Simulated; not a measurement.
# Cr4O6, a composed functional +U: a self-consistent calculation at fixed positions

Program: an electronic-structure code (development build), plane waves with its own PAW datasets. The cell is strained, with displaced atoms. It was generated, and needn't be a real material.

## Input

Lengths are in Å, energies in eV and positions fractional. Keys for the starting density, mixing and convergence are left out.

```yaml
crystal:
  lattice:
    - [4.902223, 0.067951, -0.060613]
    - [-2.486926, 1.362094, 4.438579]
    - [2.392264, -4.334623, 0.026638]
  atoms:
    - { symbol: Cr, position: [0.357025, 0.035825, 0.335926], spin: 3.0 }
    - { symbol: Cr, position: [0.159857, 0.456702, 0.154802], spin: 3.0 }
    - { symbol: Cr, position: [0.651946, 0.960981, 0.646247], spin: 3.0 }
    - { symbol: Cr, position: [0.84886, 0.544546, 0.84899], spin: 3.0 }
    - { symbol: O, position: [0.55497, 0.744942, 0.250855] }
    - { symbol: O, position: [0.247379, 0.746071, 0.927625] }
    - { symbol: O, position: [0.949882, 0.760544, 0.559119] }
    - { symbol: O, position: [0.453093, 0.261384, 0.7435] }
    - { symbol: O, position: [0.765693, 0.244252, 0.047386] }
    - { symbol: O, position: [0.053874, 0.258284, 0.460287] }
kpoints:
  mp_grid: { grid: [5, 4, 4], shift: [0.5, 0.5, 0.5] }
magnetization:
  spin_polarized: true
scf:
  occupations: { method: fermi_dirac }
hamiltonian:
  pseudopotentials: { kind: paw }
  xc: { exchange: r2scan, correlation: pbe }
  hubbard: { projectors: atomic, sites: [{ species: Cr, l: d, u_eff: 6.16 }] }
basis:
  ecutwfc: 500
```

## Result

- Free energy: -16932.2583 eV per cell, -1693.2258 eV per atom (its zero depends on the PAW datasets)
- Energy extrapolated to zero smearing: -16932.2583 eV per cell
- Valence electrons: 92
- k-points at the start of the run: 40
- Spin: collinear
- Total spin moment of the cell: about 12.0 μB

Electrons near each atom are the smooth valence density's integral over a sphere (radii in Å: Cr 1.40, O 0.95). The spheres may overlap, only waves up to 11 Å⁻¹ are summed, and the values aren't ionic charges. The spin moments are the program's own, from other spheres that don't overlap.

| Atom | Electrons | Spin moment, μB |
|---|---|---|
| Cr 1 | 14.04 | 2.61 |
| Cr 2 | 14.14 | 2.54 |
| Cr 3 | 14.22 | 2.54 |
| Cr 4 | 14.34 | 2.46 |
| O 5 | 5.90 | -0.12 |
| O 6 | 5.89 | -0.12 |
| O 7 | 5.85 | -0.13 |
| O 8 | 5.87 | -0.12 |
| O 9 | 5.89 | -0.12 |
| O 10 | 5.87 | -0.13 |

Long-wave Fourier components of the smooth valence density, as its integral over the cell times exp(-iG·r), in electrons:

| h k l | d, Å | Re | Im |
|---|---|---|---|
| 0 1 0 | 4.425 | -0.19 | 0.31 |
| 0 0 1 | 4.180 | -0.22 | 0.57 |
| 1 0 0 | 4.069 | -0.29 | 0.15 |
| 1 -1 1 | 4.036 | 1.29 | -0.60 |
| 1 -1 0 | 3.681 | -17.7 | 1.31 |
| 0 1 -1 | 3.605 | -17.2 | 0.47 |
| 1 0 1 | 3.551 | -16.2 | 0.95 |
| 0 1 1 | 2.676 | -23.1 | -0.66 |
| 1 -2 1 | 2.621 | -24.3 | 0.67 |
| 1 1 0 | 2.590 | -22.1 | 0.82 |
| 1 0 -1 | 2.533 | 21.6 | -1.56 |
| 1 -1 2 | 2.474 | 21.5 | 0.04 |
| 2 -1 1 | 2.450 | 19.7 | -0.90 |
| 1 -2 0 | 2.298 | -2.68 | -0.46 |

A later search on this cell and these settings reached a state 1.0 meV per atom lower, so the state above isn't the ground state.
